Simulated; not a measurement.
# Cl2Cu2O4, LDA: a self-consistent calculation at fixed positions

Program: an electronic-structure code (development build), plane waves with its own PAW datasets. The cell is a known structure type with other elements put in, at an estimated volume. It was generated, and needn't be a real material.

## Input

Lengths are in Å, energies in eV and positions fractional. Keys for the starting density, mixing and convergence are left out.

```yaml
crystal:
  lattice:
    - [1.69075078, 2.92846838, 0.0]
    - [-1.69075078, 0.97615947, 6.29197921]
    - [3.38150156, -1.95230891, 6.29197921]
  atoms:
    - { symbol: Cl, position: [0.0, 0.0, 0.5] }
    - { symbol: Cl, position: [0.5, 0.5, 0.0] }
    - { symbol: Cu, position: [0.0, 0.0, 0.0], spin: 1, spin_axis: [-0.49999, -0.86603, 0.0] }
    - { symbol: Cu, position: [0.5, 0.5, 0.5], spin: 1, spin_axis: [1.0, 1.0e-05, 0.0] }
    - { symbol: O, position: [0.0, 0.222, 0.111] }
    - { symbol: O, position: [0.5, 0.722, 0.611] }
    - { symbol: O, position: [0.0, 0.778, 0.889] }
    - { symbol: O, position: [0.5, 0.278, 0.389] }
kpoints:
  mp_grid: { grid: [5, 4, 3], shift: [0.0, 0.5, 0.5] }
magnetization:
  noncollinear: true
  spin_orbit: false
scf:
  occupations: { method: gaussian, width: 0.0111 }
hamiltonian:
  pseudopotentials: { kind: paw }
  xc: lda
basis:
  ecutwfc: 420
```

## Result

- Free energy: -17402.8710 eV per cell, -2175.3589 eV per atom (its zero depends on the PAW datasets)
- Energy extrapolated to zero smearing: -17402.8708 eV per cell
- Valence electrons: 76
- k-points at the start of the run: 18
- Spin: spinor wavefunctions, with every site's spin moment under 0.01 μB

Electrons near each atom are the smooth valence density's integral over a sphere (radii in Å: Cl 1.28, Cu 1.40, O 0.95). The spheres may overlap, only waves up to 11 Å⁻¹ are summed, and the values aren't ionic charges.

| Atom | Electrons |
|---|---|
| Cl 1 | 5.88 |
| Cl 2 | 5.88 |
| Cu 3 | 18.11 |
| Cu 4 | 18.11 |
| O 5 | 5.34 |
| O 6 | 5.34 |
| O 7 | 5.34 |
| O 8 | 5.34 |

Long-wave Fourier components of the smooth valence density, as its integral over the cell times exp(-iG·r), in electrons:

| h k l | d, Å | Re | Im |
|---|---|---|---|
| 0 1 1 | 6.292 | 12.5 | 0.00 |
| 0 2 2 | 3.146 | 27.4 | 0.00 |
| 1 0 1 | 2.894 | 35.2 | 0.00 |
| 1 0 -1 | 2.894 | 35.2 | 0.00 |
| 0 1 -1 | 2.894 | 35.2 | 0.00 |
| 1 1 0 | 2.797 | 36.9 | 0.00 |
| 1 -1 0 | 2.797 | 36.9 | 0.00 |
| 0 0 2 | 2.797 | 36.9 | 0.00 |
| 1 -1 -2 | 2.488 | 17.2 | 0.00 |
| 1 1 2 | 2.488 | 17.2 | 0.00 |
| 0 2 0 | 2.488 | 17.3 | 0.00 |
| 1 2 1 | 2.314 | 8.26 | 0.00 |
| 1 -2 -1 | 2.314 | 8.26 | 0.00 |
| 0 1 3 | 2.314 | 8.29 | 0.00 |

This state isn't known to be the ground state.
